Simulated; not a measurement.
# Gd2Cs2Cd2Se6, PBE: a self-consistent calculation at fixed positions

Program: an electronic-structure code (development build), plane waves with its own PAW datasets. The cell matches entry 4313792 of the Crystallography Open Database, at 0.975 times its volume per atom.

## Input

Lengths are in Å, energies in eV and positions fractional. Keys for the starting density, mixing and convergence are left out.

```yaml
crystal:
  lattice:
    - [4.242481, 0.0, 0.0]
    - [2.121241, -7.849642, 0.0]
    - [0.0, 0.0, -11.061152]
  atoms:
    - { symbol: Gd, position: [0.0, 0.0, 0.0] }
    - { symbol: Gd, position: [0.0, 0.0, 0.5] }
    - { symbol: Cs, position: [0.74231, 0.51538, 0.75] }
    - { symbol: Cs, position: [0.25769, 0.48462, 0.25] }
    - { symbol: Cd, position: [0.45829, 0.08342, 0.75] }
    - { symbol: Cd, position: [0.54171, 0.91658, 0.25] }
    - { symbol: Se, position: [0.37863, 0.24274, 0.95287] }
    - { symbol: Se, position: [0.62137, 0.75726, 0.45287] }
    - { symbol: Se, position: [0.62137, 0.75726, 0.04713] }
    - { symbol: Se, position: [0.37863, 0.24274, 0.54713] }
    - { symbol: Se, position: [0.0596, 0.8808, 0.75] }
    - { symbol: Se, position: [0.9404, 0.1192, 0.25] }
kpoints:
  mp_grid: { grid: [5, 3, 2], shift: [0.0, 0.5, 0.0] }
magnetization:
  spin_polarized: false
scf:
  occupations: { method: fermi_dirac }
  lower_state_search: "off"
hamiltonian:
  pseudopotentials: { kind: paw }
  xc: pbe
basis:
  ecutwfc: 420
```

## Result

- Free energy: -79331.0613 eV per cell, -6610.9218 eV per atom (its zero depends on the PAW datasets)
- Energy extrapolated to zero smearing: -79330.2088 eV per cell
- Valence electrons: 190
- k-points at the start of the run: 16
- Spin: not polarised

Electrons near each atom are the smooth valence density's integral over a sphere (radii in Å: Gd 1.40, Cs 1.40, Cd 1.40, Se 1.40). The spheres may overlap, only waves up to 11 Å⁻¹ are summed, and the values aren't ionic charges.

| Atom | Electrons |
|---|---|
| Gd 1 | 15.80 |
| Gd 2 | 15.80 |
| Cs 3 | 6.72 |
| Cs 4 | 6.72 |
| Cd 5 | 18.90 |
| Cd 6 | 18.90 |
| Se 7 | 15.07 |
| Se 8 | 15.07 |
| Se 9 | 15.07 |
| Se 10 | 15.07 |
| Se 11 | 15.13 |
| Se 12 | 15.13 |

Long-wave Fourier components of the smooth valence density, as its integral over the cell times exp(-iG·r), in electrons:

| h k l | d, Å | Re | Im |
|---|---|---|---|
| 0 1 0 | 7.850 | 74.8 | 0.00 |
| 0 1 1 | 6.402 | 13.9 | 0.00 |
| 0 1 -1 | 6.402 | -13.9 | 0.00 |
| 0 0 2 | 5.531 | 1.19 | 0.00 |
| 0 1 2 | 4.521 | -8.14 | 0.00 |
| 0 1 -2 | 4.521 | -8.14 | 0.00 |
| 1 1 0 | 4.096 | -18.4 | 0.00 |
| 1 0 0 | 4.096 | -18.4 | 0.00 |
| 0 2 0 | 3.925 | 1.25 | 0.00 |
| 1 0 1 | 3.841 | 18.4 | 0.00 |
| 1 0 -1 | 3.841 | -18.4 | 0.00 |
| 1 1 1 | 3.841 | -18.4 | 0.00 |
| 1 1 -1 | 3.841 | 18.4 | 0.00 |
| 0 2 1 | 3.699 | 4.56 | 0.00 |

This state isn't known to be the ground state.
